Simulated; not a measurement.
# RbF3V, HSE06: a self-consistent calculation at fixed positions

Program: an electronic-structure code (development build), plane waves with its own PAW datasets. The cell is strained, with displaced atoms. It was generated, and needn't be a real material.

## Input

Lengths are in Å, energies in eV and positions fractional. Keys for the starting density, mixing and convergence are left out.

```yaml
crystal:
  lattice:
    - [4.208284, 0.012515, 0.005375]
    - [0.012515, 4.191214, 0.008667]
    - [0.005375, 0.008667, 4.213633]
  atoms:
    - { symbol: Rb, position: [0.980292, 0.040963, 0.003851] }
    - { symbol: F, position: [0.487442, 0.48503, 0.045093] }
    - { symbol: F, position: [0.025302, 0.526955, 0.494675] }
    - { symbol: F, position: [0.508757, 0.005594, 0.478668] }
    - { symbol: V, position: [0.430755, 0.500745, 0.49208], spin: 2.0 }
kpoints:
  mp_grid: { grid: [3, 3, 3], shift: [0, 0, 0] }
magnetization:
  spin_polarized: true
scf:
  occupations: { method: methfessel_paxton, width: 0.0167 }
hamiltonian:
  pseudopotentials: { kind: paw }
  xc: hse06
basis:
  ecutwfc: 420
```

## Result

The hybrid ran on the mesh above. Its free energy and density were then corrected to a 4×4×4 mesh, by adding the change that a PBE run showed between the two meshes.

- Free energy: -8610.7341 eV per cell, -1722.1468 eV per atom (its zero depends on the PAW datasets)
- Valence electrons: 43
- k-points at the start of the run: 14
- Spin: collinear
- Total spin moment of the cell: about 3.0 μB

Electrons near each atom are the smooth valence density's integral over a sphere (radii in Å: Rb 1.40, F 0.96, V 1.40). The spheres may overlap, only waves up to 11 Å⁻¹ are summed, and the values aren't ionic charges. The spin moments are the program's own, from other spheres that don't overlap.

| Atom | Electrons | Spin moment, μB |
|---|---|---|
| Rb 1 | 7.48 | 0.00 |
| F 2 | 6.79 | 0.03 |
| F 3 | 6.87 | 0.06 |
| F 4 | 6.76 | 0.02 |
| V 5 | 12.99 | 1.88 |

Long-wave Fourier components of the smooth valence density, as its integral over the cell times exp(-iG·r), in electrons:

| h k l | d, Å | Re | Im |
|---|---|---|---|
| 0 0 1 | 4.214 | -10.7 | -3.47 |
| 1 0 0 | 4.208 | -9.70 | -4.66 |
| 0 1 0 | 4.191 | -10.6 | -1.19 |
| 1 0 1 | 2.981 | 6.11 | 6.60 |
| 1 1 0 | 2.978 | 6.39 | 6.20 |
| 0 1 1 | 2.978 | 6.89 | -1.02 |
| 1 0 -1 | 2.974 | 6.69 | 1.82 |
| 0 1 -1 | 2.965 | 7.17 | -3.64 |
| 1 -1 0 | 2.961 | 5.86 | 5.06 |
| 1 1 1 | 2.438 | 10.9 | -5.58 |
| 1 1 -1 | 2.427 | 9.84 | -3.68 |
| 1 -1 -1 | 2.424 | 10.3 | -1.16 |
| 1 -1 1 | 2.421 | 10.7 | -3.03 |
| 0 0 2 | 2.107 | 20.2 | -0.40 |

This state isn't known to be the ground state. A hybrid can settle in a wrong state on a partly filled d or f shell, so these values are doubtful.
